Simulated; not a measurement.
# C4Mo8, a composed functional: a self-consistent calculation at fixed positions

Program: an electronic-structure code (development build), plane waves with its own PAW datasets. The cell is strained, with displaced atoms. It was generated, and needn't be a real material.

## Input

Lengths are in Å, energies in eV and positions fractional. Keys for the starting density, mixing and convergence are left out.

```yaml
crystal:
  lattice:
    - [4.717618, 0.059694, -0.173494]
    - [0.075956, 6.175863, 0.12251]
    - [-0.190898, 0.105938, 5.353363]
  atoms:
    - { symbol: C, position: [0.995186, 0.37382, 0.250407] }
    - { symbol: C, position: [0.500216, 0.117578, 0.75034] }
    - { symbol: C, position: [0.995748, 0.635423, 0.754042] }
    - { symbol: C, position: [0.504692, 0.874698, 0.255877] }
    - { symbol: Mo, position: [0.239511, 0.131528, 0.080004] }
    - { symbol: Mo, position: [0.25438, 0.377844, 0.577334] }
    - { symbol: Mo, position: [0.745335, 0.374992, 0.915794] }
    - { symbol: Mo, position: [0.756555, 0.124586, 0.413263] }
    - { symbol: Mo, position: [0.748099, 0.874965, 0.924554] }
    - { symbol: Mo, position: [0.740587, 0.619086, 0.419762] }
    - { symbol: Mo, position: [0.262853, 0.622045, 0.079005] }
    - { symbol: Mo, position: [0.251242, 0.875501, 0.582205] }
kpoints:
  mp_grid: { grid: [4, 3, 4], shift: [0.0, 0.0, 0.0] }
magnetization:
  spin_polarized: false
scf:
  occupations: { method: fermi_dirac }
  lower_state_search: "off"
hamiltonian:
  pseudopotentials: { kind: paw }
  xc: { exchange: r2scan, correlation: pbe }
basis:
  ecutwfc: 500
```

## Result

- Free energy: -40743.7656 eV per cell, -3395.3138 eV per atom (its zero depends on the PAW datasets)
- Energy extrapolated to zero smearing: -40743.6505 eV per cell
- Valence electrons: 128
- k-points at the start of the run: 26
- Spin: not polarised

Electrons near each atom are the smooth valence density's integral over a sphere (radii in Å: C 1.06, Mo 1.40). The spheres may overlap, only waves up to 11 Å⁻¹ are summed, and the values aren't ionic charges.

| Atom | Electrons |
|---|---|
| C 1 | 4.21 |
| C 2 | 4.18 |
| C 3 | 4.15 |
| C 4 | 4.18 |
| Mo 5 | 12.80 |
| Mo 6 | 12.89 |
| Mo 7 | 12.86 |
| Mo 8 | 12.81 |
| Mo 9 | 12.90 |
| Mo 10 | 12.96 |
| Mo 11 | 12.85 |
| Mo 12 | 12.82 |

Long-wave Fourier components of the smooth valence density, as its integral over the cell times exp(-iG·r), in electrons:

| h k l | d, Å | Re | Im |
|---|---|---|---|
| 0 1 0 | 6.170 | -0.64 | -0.42 |
| 0 0 1 | 5.339 | 0.23 | -0.43 |
| 1 0 0 | 4.707 | -1.20 | 0.32 |
| 0 1 1 | 4.122 | -0.53 | -0.04 |
| 0 1 -1 | 3.958 | 0.97 | -0.15 |
| 1 1 0 | 3.792 | -6.08 | -1.18 |
| 1 -1 0 | 3.695 | -5.74 | 1.60 |
| 1 0 -1 | 3.666 | -0.36 | 0.47 |
| 1 0 1 | 3.409 | 0.63 | 0.03 |
| 1 -1 -1 | 3.162 | -7.73 | 1.65 |
| 1 1 -1 | 3.142 | 6.76 | 0.71 |
| 0 2 0 | 3.085 | 0.49 | 0.08 |
| 1 1 1 | 3.044 | -7.05 | 0.19 |
| 1 -1 1 | 2.928 | 8.37 | -0.11 |

This state isn't known to be the ground state.
